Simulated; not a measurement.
# Cs2Ho2Cu2Sb6, revPBE: a self-consistent calculation at fixed positions

Program: an electronic-structure code (development build), plane waves with its own PAW datasets. The cell is a known structure type with other elements put in, at an estimated volume. It was generated, and needn't be a real material.

## Input

Lengths are in Å, energies in eV and positions fractional. Keys for the starting density, mixing and convergence are left out.

```yaml
crystal:
  lattice:
    - [4.26624988, 0.0, 0.0]
    - [2.13312494, -8.15063278, 0.0]
    - [0.0, 0.0, -11.29126565]
  atoms:
    - { symbol: Cs, position: [0.74448, 0.51104, 0.75] }
    - { symbol: Cs, position: [0.25552, 0.48896, 0.25] }
    - { symbol: Ho, position: [0.0, 0.0, 0.0] }
    - { symbol: Ho, position: [0.0, 0.0, 0.5] }
    - { symbol: Cu, position: [0.46034, 0.07932, 0.75] }
    - { symbol: Cu, position: [0.53966, 0.92068, 0.25] }
    - { symbol: Sb, position: [0.3776, 0.2448, 0.94405] }
    - { symbol: Sb, position: [0.6224, 0.7552, 0.44405] }
    - { symbol: Sb, position: [0.6224, 0.7552, 0.05595] }
    - { symbol: Sb, position: [0.3776, 0.2448, 0.55595] }
    - { symbol: Sb, position: [0.05887, 0.88226, 0.75] }
    - { symbol: Sb, position: [0.94113, 0.11774, 0.25] }
kpoints:
  mp_grid: { grid: [4, 3, 2], shift: [0.5, 0.5, 0.5] }
magnetization:
  spin_polarized: false
scf:
  occupations: { method: methfessel_paxton, width: 0.0116 }
  lower_state_search: "off"
hamiltonian:
  pseudopotentials: { kind: paw }
  xc: revpbe
basis:
  ecutwfc: 420
```

## Result

- Free energy: -86208.8149 eV per cell, -7184.0679 eV per atom (its zero depends on the PAW datasets)
- Energy extrapolated to zero smearing: -86208.8148 eV per cell
- Valence electrons: 188
- k-points at the start of the run: 6
- Spin: not polarised

Electrons near each atom are the smooth valence density's integral over a sphere (radii in Å: Cs 1.40, Ho 1.40, Cu 1.40, Sb 1.40). The spheres may overlap, only waves up to 11 Å⁻¹ are summed, and the values aren't ionic charges.

| Atom | Electrons |
|---|---|
| Cs 1 | 6.71 |
| Cs 2 | 6.71 |
| Ho 3 | 19.04 |
| Ho 4 | 19.04 |
| Cu 5 | 18.49 |
| Cu 6 | 18.49 |
| Sb 7 | 13.13 |
| Sb 8 | 13.13 |
| Sb 9 | 13.13 |
| Sb 10 | 13.13 |
| Sb 11 | 13.14 |
| Sb 12 | 13.14 |

Long-wave Fourier components of the smooth valence density, as its integral over the cell times exp(-iG·r), in electrons:

| h k l | d, Å | Re | Im |
|---|---|---|---|
| 0 1 0 | 8.151 | 78.2 | 0.00 |
| 0 1 1 | 6.609 | 16.5 | 0.00 |
| 0 1 -1 | 6.609 | -16.5 | 0.00 |
| 0 0 2 | 5.646 | 2.07 | 0.00 |
| 0 1 2 | 4.641 | -0.85 | 0.00 |
| 0 1 -2 | 4.641 | -0.85 | 0.00 |
| 1 0 0 | 4.127 | -10.7 | 0.00 |
| 1 1 0 | 4.127 | -10.7 | 0.00 |
| 0 2 0 | 4.075 | 17.3 | 0.00 |
| 1 0 1 | 3.876 | 16.8 | 0.00 |
| 1 0 -1 | 3.876 | -16.8 | 0.00 |
| 1 1 1 | 3.876 | -16.8 | 0.00 |
| 1 1 -1 | 3.876 | 16.8 | 0.00 |
| 0 2 1 | 3.833 | 7.81 | 0.00 |

This state isn't known to be the ground state.
